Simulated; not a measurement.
# LaPd3, PBE: a self-consistent calculation at fixed positions

Program: an electronic-structure code (development build), plane waves with its own PAW datasets. The cell is a crystal's, with a point defect. It was generated, and needn't be a real material.

## Input

Lengths are in Å, energies in eV and positions fractional. Keys for the starting density, mixing and convergence are left out.

```yaml
crystal:
  lattice:
    - [4.421925, 0.119206, -0.067673]
    - [0.119206, 4.236655, -0.023395]
    - [-0.067673, -0.023395, 4.359331]
  atoms:
    - { symbol: La, position: [0.033408, 0.968084, 0.00506] }
    - { symbol: Pd, position: [0.008849, 0.492503, 0.5248] }
    - { symbol: Pd, position: [0.502163, 0.028123, 0.518571] }
    - { symbol: Pd, position: [0.515159, 0.49289, 0.031334] }
kpoints:
  mp_grid: { grid: [4, 4, 4], shift: [0.5, 0.0, 0.5] }
magnetization:
  spin_polarized: false
scf:
  occupations: { method: fermi_dirac }
  lower_state_search: "off"
hamiltonian:
  pseudopotentials: { kind: paw }
  xc: pbe
basis:
  ecutwfc: 420
```

## Result

- Free energy: -27171.5853 eV per cell, -6792.8963 eV per atom (its zero depends on the PAW datasets)
- Energy extrapolated to zero smearing: -27171.5570 eV per cell
- Valence electrons: 65
- k-points at the start of the run: 32
- Spin: not polarised

Electrons near each atom are the smooth valence density's integral over a sphere (radii in Å: La 1.40, Pd 1.40). The spheres may overlap, only waves up to 11 Å⁻¹ are summed, and the values aren't ionic charges.

| Atom | Electrons |
|---|---|
| La 1 | 8.29 |
| Pd 2 | 17.19 |
| Pd 3 | 17.17 |
| Pd 4 | 17.19 |

Long-wave Fourier components of the smooth valence density, as its integral over the cell times exp(-iG·r), in electrons:

| h k l | d, Å | Re | Im |
|---|---|---|---|
| 1 0 0 | 4.415 | -8.15 | -0.61 |
| 0 0 1 | 4.358 | -8.06 | 0.92 |
| 0 1 0 | 4.232 | -8.36 | -2.56 |
| 1 0 -1 | 3.150 | -7.76 | -1.97 |
| 1 1 0 | 3.142 | -7.53 | 1.73 |
| 1 0 1 | 3.055 | -7.16 | 3.37 |
| 0 1 -1 | 3.050 | -7.67 | 1.22 |
| 0 1 1 | 3.021 | -7.15 | 4.57 |
| 1 -1 0 | 2.975 | -7.85 | -3.88 |
| 1 1 -1 | 2.584 | 33.3 | 2.31 |
| 1 1 1 | 2.515 | 31.6 | -7.15 |
| 1 -1 -1 | 2.473 | 31.2 | 2.78 |
| 1 -1 1 | 2.441 | 30.2 | -6.28 |
| 2 0 0 | 2.208 | 27.1 | -3.58 |

This state isn't known to be the ground state.
